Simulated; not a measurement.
# Se2Ti2, PBE +U with spin-orbit coupling: a self-consistent calculation at fixed positions

Program: an electronic-structure code (development build), plane waves with its own PAW datasets. The cell is a known structure type with other elements put in, at an estimated volume. It was generated, and needn't be a real material.

## Input

Lengths are in Å, energies in eV and positions fractional. Keys for the starting density, mixing and convergence are left out.

```yaml
crystal:
  lattice:
    - [2.849044, 5.698088, 2.849044]
    - [2.849044, 0.0, 2.849044]
    - [-2.849044, 0.0, 2.849044]
  atoms:
    - { symbol: Se, position: [0.0, 0.0, 0.0] }
    - { symbol: Se, position: [0.5, 0.0, 0.5] }
    - { symbol: Ti, position: [0.25, 0.25, 0.0], spin: 1, spin_axis: [0.40825, 0.8165, 0.40825] }
    - { symbol: Ti, position: [0.75, 0.25, 0.5], spin: 1, spin_axis: [0.40825, 0.8165, 0.40825] }
kpoints:
  mp_grid: { grid: [3, 6, 5], shift: [0.0, 0.0, 0.5] }
magnetization:
  noncollinear: true
  spin_orbit: true
scf:
  occupations: { method: fermi_dirac }
hamiltonian:
  pseudopotentials: { kind: paw_fr }
  xc: pbe
  hubbard:
    sites: [{ species: Ti, l: d, u_eff: 3.28 }]
    projectors: all-electron-ortho-atomic
basis:
  ecutwfc: 420
```

## Result

- Free energy: -15936.0608 eV per cell, -3984.0152 eV per atom (its zero depends on the PAW datasets)
- Energy extrapolated to zero smearing: -15936.0568 eV per cell
- Valence electrons: 56
- k-points at the start of the run: 50
- Spin: spinor wavefunctions
- Total spin moment of the cell: about (1.6, 3.3, 1.6) μB

Electrons near each atom are the smooth valence density's integral over a sphere (radii in Å: Se 1.40, Ti 1.40). The spheres may overlap, only waves up to 11 Å⁻¹ are summed, and the values aren't ionic charges. The spin moments are the program's own, under a smooth weight round each atom that overlaps its neighbours', so an atom can show some of a neighbour's spin and they needn't add up to the total.

| Atom | Electrons | Spin moment (x, y, z), μB |
|---|---|---|
| Se 1 | 15.42 | 0.02, 0.04, 0.02 |
| Se 2 | 15.42 | 0.02, 0.04, 0.02 |
| Ti 3 | 11.03 | 0.61, 1.21, 0.61 |
| Ti 4 | 11.03 | 0.61, 1.21, 0.61 |

Eigenvalues of the Hubbard occupation matrices (spin and orbital together):

- Ti 3 3d: 0.04 0.04 0.10 0.10 0.10 0.15 0.16 0.16 0.95 0.95
- Ti 4 3d: 0.04 0.04 0.10 0.10 0.10 0.15 0.16 0.16 0.95 0.95

Long-wave Fourier components of the smooth valence density, as its integral over the cell times exp(-iG·r), in electrons:

| h k l | d, Å | Re | Im |
|---|---|---|---|
| 0 1 0 | 3.290 | 23.4 | -15.7 |
| 1 0 1 | 3.290 | 23.4 | -15.7 |
| 1 0 -1 | 3.290 | 23.4 | -15.7 |
| 2 1 0 | 3.290 | 23.4 | 15.7 |
| 1 1 1 | 2.849 | 6.88 | 0.00 |
| 1 1 -1 | 2.849 | 6.88 | 0.00 |
| 2 0 0 | 2.849 | 6.88 | 0.00 |
| 1 -1 -1 | 2.015 | 25.6 | 0.00 |
| 0 0 2 | 2.015 | 25.6 | 0.00 |
| 1 -1 1 | 2.015 | 25.6 | 0.00 |
| 2 2 0 | 2.015 | 25.6 | 0.00 |
| 3 1 1 | 2.015 | 25.6 | 0.00 |
| 3 1 -1 | 2.015 | 25.6 | 0.00 |
| 0 1 2 | 1.718 | 13.1 | -7.91 |

This state isn't known to be the ground state.
